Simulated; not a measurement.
# Sr2Se2O6, r2SCAN: a self-consistent calculation at fixed positions

Program: an electronic-structure code (development build), plane waves with its own PAW datasets. The cell is strained, with displaced atoms. It was generated, and needn't be a real material.

## Input

Lengths are in Å, energies in eV and positions fractional. Keys for the starting density, mixing and convergence are left out.

```yaml
crystal:
  lattice:
    - [6.604601, -0.052215, 0.006732]
    - [-0.043511, 5.636233, -0.068771]
    - [-1.336267, -0.042795, 4.199443]
  atoms:
    - { symbol: Sr, position: [0.690742, 0.239336, 0.33018] }
    - { symbol: Sr, position: [0.298021, 0.736931, 0.663487] }
    - { symbol: Se, position: [0.15763, 0.229565, 0.052057] }
    - { symbol: Se, position: [0.834137, 0.724423, 0.913483] }
    - { symbol: O, position: [0.106238, 0.245353, 0.660138] }
    - { symbol: O, position: [0.891463, 0.733711, 0.309166] }
    - { symbol: O, position: [0.334826, 0.489848, 0.192995] }
    - { symbol: O, position: [0.658924, 0.986725, 0.825026] }
    - { symbol: O, position: [0.667968, 0.504931, 0.817335] }
    - { symbol: O, position: [0.322574, 0.010717, 0.170473] }
kpoints:
  mp_grid: { grid: [3, 3, 4], shift: [0.5, 0.0, 0.0] }
magnetization:
  spin_polarized: false
scf:
  occupations: { method: gaussian, width: 0.031 }
  lower_state_search: "off"
hamiltonian:
  pseudopotentials: { kind: paw }
  xc: r2scan
basis:
  ecutwfc: 500
```

## Result

- Free energy: -21482.1707 eV per cell, -2148.2171 eV per atom (its zero depends on the PAW datasets)
- Energy extrapolated to zero smearing: -21482.1707 eV per cell
- Valence electrons: 88
- k-points at the start of the run: 19
- Spin: not polarised

Electrons near each atom are the smooth valence density's integral over a sphere (radii in Å: Sr 1.40, Se 1.40, O 0.95). The spheres may overlap, only waves up to 11 Å⁻¹ are summed, and the values aren't ionic charges.

| Atom | Electrons |
|---|---|
| Sr 1 | 7.99 |
| Sr 2 | 7.98 |
| Se 3 | 16.84 |
| Se 4 | 16.93 |
| O 5 | 5.81 |
| O 6 | 5.80 |
| O 7 | 5.69 |
| O 8 | 5.67 |
| O 9 | 5.90 |
| O 10 | 5.85 |

Long-wave Fourier components of the smooth valence density, as the integral over the cell of the density times exp(-iG·r), in electrons:

| h k l | d, Å | Re | Im |
|---|---|---|---|
| 1 0 0 | 6.295 | 7.29 | -0.01 |
| 0 1 0 | 5.634 | -0.97 | -0.19 |
| 1 -1 0 | 4.246 | 16.5 | -2.67 |
| 0 0 1 | 4.200 | 20.4 | 1.78 |
| 1 1 0 | 4.152 | -17.1 | -3.07 |
| 1 0 -1 | 4.115 | 15.2 | -0.57 |
| 0 1 -1 | 3.408 | 12.0 | 0.86 |
| 1 1 -1 | 3.339 | -25.6 | -1.40 |
| 0 1 1 | 3.328 | -10.1 | -1.71 |
| 1 -1 -1 | 3.308 | 23.9 | -3.53 |
| 2 0 0 | 3.147 | -24.5 | -1.47 |
| 1 0 1 | 3.089 | -4.48 | 0.76 |
| 2 0 -1 | 2.990 | -18.2 | 0.13 |
| 0 2 0 | 2.817 | -19.4 | -7.82 |

This state isn't known to be the ground state.
